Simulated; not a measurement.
# Er6Ga8Cl2, a composed functional: a self-consistent calculation at fixed positions

Program: an electronic-structure code (development build), plane waves with its own PAW datasets. The cell is a known structure type with other elements put in, at an estimated volume. It was generated, and needn't be a real material.

## Input

Lengths are in Å, energies in eV and positions fractional. Keys for the starting density, mixing and convergence are left out.

```yaml
crystal:
  lattice:
    - [-3.90748, 3.90748, 5.417693]
    - [3.90748, -3.90748, 5.417693]
    - [3.90748, 3.90748, -5.417693]
  atoms:
    - { symbol: Er, position: [0.25, 0.25, 0.0] }
    - { symbol: Er, position: [0.75, 0.75, 0.0] }
    - { symbol: Er, position: [0.66103, 0.83897, 0.5] }
    - { symbol: Er, position: [0.83897, 0.33897, 0.17794] }
    - { symbol: Er, position: [0.33897, 0.16103, 0.5] }
    - { symbol: Er, position: [0.16103, 0.66103, 0.82206] }
    - { symbol: Ga, position: [0.34241, 0.55607, 0.5] }
    - { symbol: Ga, position: [0.55607, 0.05607, 0.21366] }
    - { symbol: Ga, position: [0.05607, 0.84241, 0.5] }
    - { symbol: Ga, position: [0.84241, 0.34241, 0.78634] }
    - { symbol: Ga, position: [0.15759, 0.65759, 0.21366] }
    - { symbol: Ga, position: [0.94393, 0.15759, 0.5] }
    - { symbol: Ga, position: [0.44393, 0.94393, 0.78634] }
    - { symbol: Ga, position: [0.65759, 0.44393, 0.5] }
    - { symbol: Cl, position: [0.0, 0.0, 0.0] }
    - { symbol: Cl, position: [0.5, 0.5, 0.0] }
kpoints:
  mp_grid: { grid: [3, 3, 3], shift: [0.5, 0.5, 0.5] }
magnetization:
  spin_polarized: false
scf:
  occupations: { method: gaussian, width: 0.2759 }
  lower_state_search: "off"
hamiltonian:
  pseudopotentials: { kind: paw }
  xc: { exchange: { pbe: 0.55, rpbe: 0.45 }, correlation: lyp }
basis:
  ecutwfc: 420
```

## Result

- Free energy: -104952.8727 eV per cell, -6559.5545 eV per atom (its zero depends on the PAW datasets)
- Energy extrapolated to zero smearing: -104951.0690 eV per cell
- Valence electrons: 250
- k-points at the start of the run: 6
- Spin: not polarised

Electrons near each atom are the smooth valence density's integral over a sphere (radii in Å: Er 1.40, Ga 1.40, Cl 1.28). The spheres may overlap, only waves up to 11 Å⁻¹ are summed, and the values aren't ionic charges.

| Atom | Electrons |
|---|---|
| Er 1 | 20.09 |
| Er 2 | 20.09 |
| Er 3 | 20.00 |
| Er 4 | 20.00 |
| Er 5 | 20.00 |
| Er 6 | 20.00 |
| Ga 7 | 12.31 |
| Ga 8 | 12.31 |
| Ga 9 | 12.31 |
| Ga 10 | 12.31 |
| Ga 11 | 12.31 |
| Ga 12 | 12.31 |
| Ga 13 | 12.31 |
| Ga 14 | 12.31 |
| Cl 15 | 6.35 |
| Cl 16 | 6.35 |

Long-wave Fourier components of the smooth valence density, as its integral over the cell times exp(-iG·r), in electrons:

| h k l | d, Å | Re | Im |
|---|---|---|---|
| 0 0 1 | 5.526 | -7.74 | 0.00 |
| 1 -1 0 | 5.526 | -7.74 | 0.00 |
| 1 1 -1 | 5.418 | -24.8 | 0.00 |
| 1 -1 1 | 3.908 | -5.48 | 0.00 |
| 1 -1 -1 | 3.908 | -5.48 | 0.00 |
| 0 2 -1 | 3.869 | -17.6 | 0.00 |
| 1 1 0 | 3.869 | -17.6 | 0.00 |
| 1 1 -2 | 3.869 | -17.6 | 0.00 |
| 2 0 -1 | 3.869 | -17.6 | 0.00 |
| 0 1 1 | 3.326 | -28.7 | 0.00 |
| 0 1 -2 | 3.326 | 28.7 | 0.00 |
| 1 0 1 | 3.326 | 28.7 | 0.00 |
| 1 0 -2 | 3.326 | -28.7 | 0.00 |
| 1 -2 0 | 3.326 | 28.7 | 0.00 |

This state isn't known to be the ground state.
